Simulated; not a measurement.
# K2Sn2Sb2, r2SCAN: a self-consistent calculation at fixed positions

Program: an electronic-structure code (development build), plane waves with its own PAW datasets. The cell is a known structure type with other elements put in, at an estimated volume, with no exact symmetry. It was generated, and needn't be a real material.

## Input

Lengths are in Å, energies in eV and positions fractional. Keys for the starting density, mixing and convergence are left out.

```yaml
crystal:
  lattice:
    - [2.05638986, 3.63530437, -0.02502569]
    - [-2.11926123, 3.67160293, -0.00800241]
    - [-0.05142528, -0.05760479, 12.68698749]
  atoms:
    - { symbol: K, position: [0.23161, 0.456765, 0.712289] }
    - { symbol: K, position: [0.647658, 0.678061, 0.210751] }
    - { symbol: Sn, position: [0.072626, 0.974815, 0.005095] }
    - { symbol: Sn, position: [0.023702, 0.991674, 0.503391] }
    - { symbol: Sb, position: [0.363743, 0.302556, 0.380945] }
    - { symbol: Sb, position: [0.659676, 0.706254, 0.893637] }
kpoints:
  mp_grid: { grid: [5, 5, 2], shift: [0.0, 0.5, 0.5] }
magnetization:
  spin_polarized: false
scf:
  occupations: { method: fermi_dirac, width: 0.0639 }
  lower_state_search: "off"
hamiltonian:
  pseudopotentials: { kind: paw }
  xc: r2scan
basis:
  ecutwfc: 500
```

## Result

- Free energy: -28162.0998 eV per cell, -4693.6833 eV per atom (its zero depends on the PAW datasets)
- Energy extrapolated to zero smearing: -28162.0998 eV per cell
- Valence electrons: 76
- k-points at the start of the run: 25
- Spin: not polarised

Electrons near each atom are the smooth valence density's integral over a sphere (radii in Å: K 1.40, Sn 1.40, Sb 1.40). The spheres may overlap, only waves up to 11 Å⁻¹ are summed, and the values aren't ionic charges.

| Atom | Electrons |
|---|---|
| K 1 | 7.88 |
| K 2 | 7.89 |
| Sn 3 | 12.34 |
| Sn 4 | 12.25 |
| Sb 5 | 13.22 |
| Sb 6 | 13.30 |

Long-wave Fourier components of the smooth valence density, as the integral over the cell of the density times exp(-iG·r), in electrons:

| h k l | d, Å | Re | Im |
|---|---|---|---|
| 0 0 1 | 12.686 | 0.82 | -1.02 |
| 0 0 2 | 6.343 | 14.8 | 17.5 |
| 0 0 3 | 4.229 | 2.06 | 0.94 |
| 1 1 0 | 3.653 | 1.61 | -2.28 |
| 0 1 0 | 3.652 | 4.54 | 5.87 |
| 1 0 0 | 3.598 | 2.79 | -5.74 |
| 1 1 -1 | 3.519 | -2.53 | -16.3 |
| 0 1 1 | 3.512 | -5.18 | 14.6 |
| 0 1 -1 | 3.507 | 6.83 | 19.7 |
| 1 1 1 | 3.502 | -1.58 | -17.0 |
| 1 0 -1 | 3.472 | -0.59 | 6.99 |
| 1 0 1 | 3.451 | -1.83 | 16.9 |
| 1 1 -2 | 3.178 | 20.3 | 5.13 |
| 0 0 4 | 3.172 | 5.33 | 12.2 |

This state isn't known to be the ground state.
